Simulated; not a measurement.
# AuF6SrCl, PBE: a self-consistent calculation at fixed positions

Program: an electronic-structure code (development build), plane waves with its own PAW datasets. The cell is a crystal's, with a point defect. It was generated, and needn't be a real material.

## Input

Lengths are in Å, energies in eV and positions fractional. Keys for the starting density, mixing and convergence are left out.

```yaml
crystal:
  lattice:
    - [5.77269, 0.043543, -0.012196]
    - [-2.848635, 4.944579, 0.041022]
    - [-2.885242, 1.671594, 5.579705]
  atoms:
    - { symbol: Au, position: [0.01555, 0.989497, 0.996859] }
    - { symbol: F, position: [0.235122, 0.08645, 0.799468] }
    - { symbol: F, position: [0.892772, 0.340837, 0.787443] }
    - { symbol: F, position: [0.63864, 0.762731, 0.791184] }
    - { symbol: F, position: [0.764256, 0.901811, 0.21013] }
    - { symbol: F, position: [0.085218, 0.635659, 0.19529] }
    - { symbol: F, position: [0.36458, 0.255207, 0.199893] }
    - { symbol: Sr, position: [0.507183, 0.507222, 0.494592] }
    - { symbol: Cl, position: [0.266034, 0.722945, 0.844165] }
kpoints:
  mp_grid: { grid: [4, 4, 3], shift: [0.5, 0.0, 0.5] }
magnetization:
  spin_polarized: false
scf:
  occupations: { method: fermi_dirac }
  lower_state_search: "off"
hamiltonian:
  pseudopotentials: { kind: paw }
  xc: pbe
total_charge: -2
basis:
  ecutwfc: 420
```

## Result

- Free energy: -22610.1121 eV per cell, -2512.2347 eV per atom (its zero depends on the PAW datasets)
- Energy extrapolated to zero smearing: -22609.9935 eV per cell
- Valence electrons: 80
- k-points at the start of the run: 24
- Spin: not polarised

Electrons near each atom are the smooth valence density's integral over a sphere (radii in Å: Au 1.40, F 0.96, Sr 1.40, Cl 1.28). The spheres may overlap, only waves up to 11 Å⁻¹ are summed, and the values aren't ionic charges.

| Atom | Electrons |
|---|---|
| Au 1 | 18.30 |
| F 2 | 6.80 |
| F 3 | 6.73 |
| F 4 | 6.73 |
| F 5 | 6.71 |
| F 6 | 6.76 |
| F 7 | 6.72 |
| Sr 8 | 8.05 |
| Cl 9 | 6.32 |

Long-wave Fourier components of the smooth valence density, as its integral over the cell times exp(-iG·r), in electrons:

| h k l | d, Å | Re | Im |
|---|---|---|---|
| 0 0 1 | 5.561 | 23.2 | 5.01 |
| 1 0 0 | 4.815 | 11.2 | -5.72 |
| 1 -1 -1 | 4.766 | 10.5 | 2.94 |
| 0 1 0 | 4.741 | 10.8 | 6.50 |
| 1 0 -1 | 4.297 | 21.4 | -5.07 |
| 0 1 1 | 4.293 | 21.2 | 4.53 |
| 1 -1 0 | 4.242 | 21.0 | -0.80 |
| 1 0 1 | 3.214 | 17.4 | -4.34 |
| 1 -1 -2 | 3.209 | 16.6 | -1.32 |
| 0 1 -1 | 3.172 | 16.8 | 1.42 |
| 1 1 0 | 2.891 | 5.31 | -0.09 |
| 2 -1 -1 | 2.886 | 1.76 | -2.91 |
| 1 -2 -1 | 2.853 | 4.11 | -1.26 |
| 0 1 2 | 2.788 | 3.36 | 1.30 |

This state isn't known to be the ground state.
